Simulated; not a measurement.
# Ag2Ga2Se4, HSE06: a self-consistent calculation at fixed positions

Program: an electronic-structure code (development build), plane waves with its own PAW datasets. The cell matches entry 1509351 of the Crystallography Open Database, at 1.039 times its volume per atom.

## Input

Lengths are in Å, energies in eV and positions fractional. Keys for the starting density, mixing and convergence are left out.

```yaml
crystal:
  lattice:
    - [0.0, 6.049119, 0.0]
    - [6.049119, 0.0, 0.0]
    - [3.02456, 3.02456, -5.509327]
  atoms:
    - { symbol: Ag, position: [0.0, 0.0, 0.0] }
    - { symbol: Ag, position: [0.75, 0.25, 0.5] }
    - { symbol: Ga, position: [0.5, 0.5, 0.0] }
    - { symbol: Ga, position: [0.25, 0.75, 0.5] }
    - { symbol: Se, position: [0.375, 0.395, 0.75] }
    - { symbol: Se, position: [0.605, 0.125, 0.25] }
    - { symbol: Se, position: [0.875, 0.855, 0.75] }
    - { symbol: Se, position: [0.145, 0.625, 0.25] }
kpoints:
  mp_grid: { grid: [2, 2, 2], shift: [0, 0, 0] }
magnetization:
  spin_polarized: false
scf:
  occupations: { method: fermi_dirac, width: 0.1495 }
hamiltonian:
  pseudopotentials: { kind: paw }
  xc: hse06
basis:
  ecutwfc: 420
```

## Result

The hybrid ran on the mesh above. Its free energy and density were then corrected to a 4×4×3 mesh, by adding the change that a PBE run showed between the two meshes.

- Free energy: -44641.0297 eV per cell, -5580.1287 eV per atom (its zero depends on the PAW datasets)
- Valence electrons: 128
- k-points at the start of the run: 4
- Spin: not polarised

Electrons near each atom are the smooth valence density's integral over a sphere (radii in Å: Ag 1.40, Ga 1.40, Se 1.40). The spheres may overlap, only waves up to 11 Å⁻¹ are summed, and the values aren't ionic charges.

| Atom | Electrons |
|---|---|
| Ag 1 | 18.13 |
| Ag 2 | 18.13 |
| Ga 3 | 12.01 |
| Ga 4 | 12.01 |
| Se 5 | 15.14 |
| Se 6 | 15.14 |
| Se 7 | 15.14 |
| Se 8 | 15.14 |

Long-wave Fourier components of the smooth valence density, as its integral over the cell times exp(-iG·r), in electrons:

| h k l | d, Å | Re | Im |
|---|---|---|---|
| 0 1 1 | 5.303 | 2.82 | 2.82 |
| 1 0 0 | 5.303 | 2.82 | 2.82 |
| 1 0 1 | 5.303 | 2.82 | -2.82 |
| 0 1 0 | 5.303 | 2.82 | -2.82 |
| 1 -1 -1 | 3.379 | 46.5 | -46.4 |
| 1 1 0 | 3.379 | 46.5 | 46.4 |
| 1 -1 1 | 3.379 | 46.5 | 46.4 |
| 1 1 2 | 3.379 | 46.5 | -46.4 |
| 0 1 2 | 3.139 | 5.94 | -5.94 |
| 0 1 -1 | 3.139 | 5.94 | 5.93 |
| 1 0 2 | 3.139 | 5.94 | 5.94 |
| 1 0 -1 | 3.139 | 5.93 | -5.94 |
| 0 2 1 | 3.025 | 0.53 | 0.00 |
| 2 0 1 | 3.025 | 0.53 | 0.00 |

This state isn't known to be the ground state.
